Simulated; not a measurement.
# Al2LuMn2, PBEsol with spin-orbit coupling: a self-consistent calculation at fixed positions

Program: an electronic-structure code (development build), plane waves with its own PAW datasets. The cell is a known structure type with other elements put in, then strained and with its atoms displaced. It was generated, and needn't be a real material.

## Input

Lengths are in Å, energies in eV and positions fractional. Keys for the starting density, mixing and convergence are left out.

```yaml
crystal:
  lattice:
    - [4.116461, -0.135346, -0.079609]
    - [-2.175443, 3.64536, 0.036111]
    - [-0.126589, -0.006782, 6.688634]
  atoms:
    - { symbol: Al, position: [0.33214, 0.605102, 0.640147] }
    - { symbol: Al, position: [0.64414, 0.312955, 0.371406] }
    - { symbol: Lu, position: [0.997735, 0.971559, 0.989388] }
    - { symbol: Mn, position: [0.356269, 0.654877, 0.255503], spin: 4.5, spin_axis: [-0.01892, -0.00101, 0.99982] }
    - { symbol: Mn, position: [0.680755, 0.342809, 0.738114], spin: 4.5, spin_axis: [-0.01892, -0.00101, 0.99982] }
kpoints:
  mp_grid: { grid: [5, 5, 3], shift: [0.0, 0.0, 0.0] }
magnetization:
  noncollinear: true
  spin_orbit: true
scf:
  occupations: { method: cold, width: 0.0283 }
hamiltonian:
  pseudopotentials: { kind: paw_fr }
  xc: pbesol
basis:
  ecutwfc: 420
```

## Result

- Free energy: -23412.6165 eV per cell, -4682.5233 eV per atom (its zero depends on the PAW datasets)
- Energy extrapolated to zero smearing: -23412.6165 eV per cell
- Valence electrons: 61
- k-points at the start of the run: 75
- Spin: spinor wavefunctions
- Total spin moment of the cell: about (0.2, -0.4, 5.5) μB

Electrons near each atom are the smooth valence density's integral over a sphere (radii in Å: Al 1.40, Lu 1.40, Mn 1.40). The spheres may overlap, only waves up to 11 Å⁻¹ are summed, and the values aren't ionic charges. The spin moments are the program's own, under a smooth weight round each atom that overlaps its neighbours', so an atom can show some of a neighbour's spin and they needn't add up to the total.

| Atom | Electrons | Spin moment (x, y, z), μB |
|---|---|---|
| Al 1 | 2.28 | 0.00, 0.00, 0.00 |
| Al 2 | 2.23 | 0.00, 0.00, -0.01 |
| Lu 3 | 22.87 | 0.00, 0.01, -0.09 |
| Mn 4 | 14.41 | 0.09, -0.20, 2.82 |
| Mn 5 | 14.57 | 0.09, -0.18, 2.53 |

Long-wave Fourier components of the smooth valence density, as its integral over the cell times exp(-iG·r), in electrons:

| h k l | d, Å | Re | Im |
|---|---|---|---|
| 0 0 1 | 6.685 | 18.3 | 1.62 |
| 1 -1 0 | 3.666 | 8.71 | -1.86 |
| 0 1 0 | 3.572 | 4.68 | 2.95 |
| 1 0 0 | 3.464 | 5.90 | 1.60 |
| 0 0 2 | 3.342 | -4.14 | 1.54 |
| 1 -1 -1 | 3.259 | -0.36 | -1.54 |
| 1 -1 1 | 3.172 | 36.8 | -3.63 |
| 0 1 -1 | 3.155 | 1.59 | 2.61 |
| 0 1 1 | 3.145 | 35.2 | 4.66 |
| 1 0 -1 | 3.120 | 35.7 | -3.52 |
| 1 0 1 | 3.033 | 1.10 | 3.09 |
| 1 -1 -2 | 2.511 | 23.7 | -6.01 |
| 1 0 -2 | 2.448 | 22.6 | -2.92 |
| 0 1 -2 | 2.445 | 26.5 | 0.24 |

This state isn't known to be the ground state.
